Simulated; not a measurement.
# SmCuGa3, PBE: a self-consistent calculation at fixed positions

Program: an electronic-structure code (development build), plane waves with its own PAW datasets. The cell is strained, with displaced atoms. It was generated, and needn't be a real material.

## Input

Lengths are in Å, energies in eV and positions fractional. Keys for the starting density, mixing and convergence are left out.

```yaml
crystal:
  lattice:
    - [-0.043204, 4.1606, 0.171471]
    - [4.354988, -0.043204, 0.101834]
    - [2.026184, 1.840293, -4.963382]
  atoms:
    - { symbol: Sm, position: [0.153492, 0.159613, 0.701994] }
    - { symbol: Cu, position: [0.470074, 0.533069, 0.976812] }
    - { symbol: Ga, position: [0.887951, 0.40563, 0.235254] }
    - { symbol: Ga, position: [0.405858, 0.8561, 0.226088] }
    - { symbol: Ga, position: [0.733538, 0.728086, 0.516616] }
kpoints:
  mp_grid: { grid: [5, 5, 4], shift: [0.5, 0.0, 0.0] }
magnetization:
  spin_polarized: false
scf:
  occupations: { method: fermi_dirac }
  lower_state_search: "off"
hamiltonian:
  pseudopotentials: { kind: paw }
  xc: pbe
basis:
  ecutwfc: 420
```

## Result

- Free energy: -26216.0995 eV per cell, -5243.2199 eV per atom (its zero depends on the PAW datasets)
- Energy extrapolated to zero smearing: -26215.6877 eV per cell
- Valence electrons: 74
- k-points at the start of the run: 51
- Spin: not polarised

Electrons near each atom are the smooth valence density's integral over a sphere (radii in Å: Sm 1.40, Cu 1.40, Ga 1.40). The spheres may overlap, only waves up to 11 Å⁻¹ are summed, and the values aren't ionic charges.

| Atom | Electrons |
|---|---|
| Sm 1 | 13.70 |
| Cu 2 | 18.79 |
| Ga 3 | 12.19 |
| Ga 4 | 12.21 |
| Ga 5 | 12.33 |

Long-wave Fourier components of the smooth valence density, as its integral over the cell times exp(-iG·r), in electrons:

| h k l | d, Å | Re | Im |
|---|---|---|---|
| 0 0 1 | 5.082 | 4.81 | -6.67 |
| 0 1 0 | 4.074 | -13.7 | 6.81 |
| 1 0 0 | 3.960 | -11.5 | -0.69 |
| 0 1 1 | 3.929 | -6.38 | 1.81 |
| 1 0 1 | 3.732 | -8.25 | -6.77 |
| 1 -1 0 | 3.038 | 13.5 | 7.50 |
| 1 1 1 | 2.968 | 13.8 | 3.21 |
| 0 1 -1 | 2.740 | -20.3 | -6.88 |
| 1 0 -1 | 2.740 | -20.9 | -12.2 |
| 1 1 0 | 2.675 | -0.44 | -26.1 |
| 1 -1 -1 | 2.639 | -0.80 | -20.4 |
| 0 1 2 | 2.610 | -16.8 | 8.17 |
| 1 -1 1 | 2.577 | 0.53 | 31.3 |
| 0 0 2 | 2.541 | -0.97 | -5.89 |

This state isn't known to be the ground state.
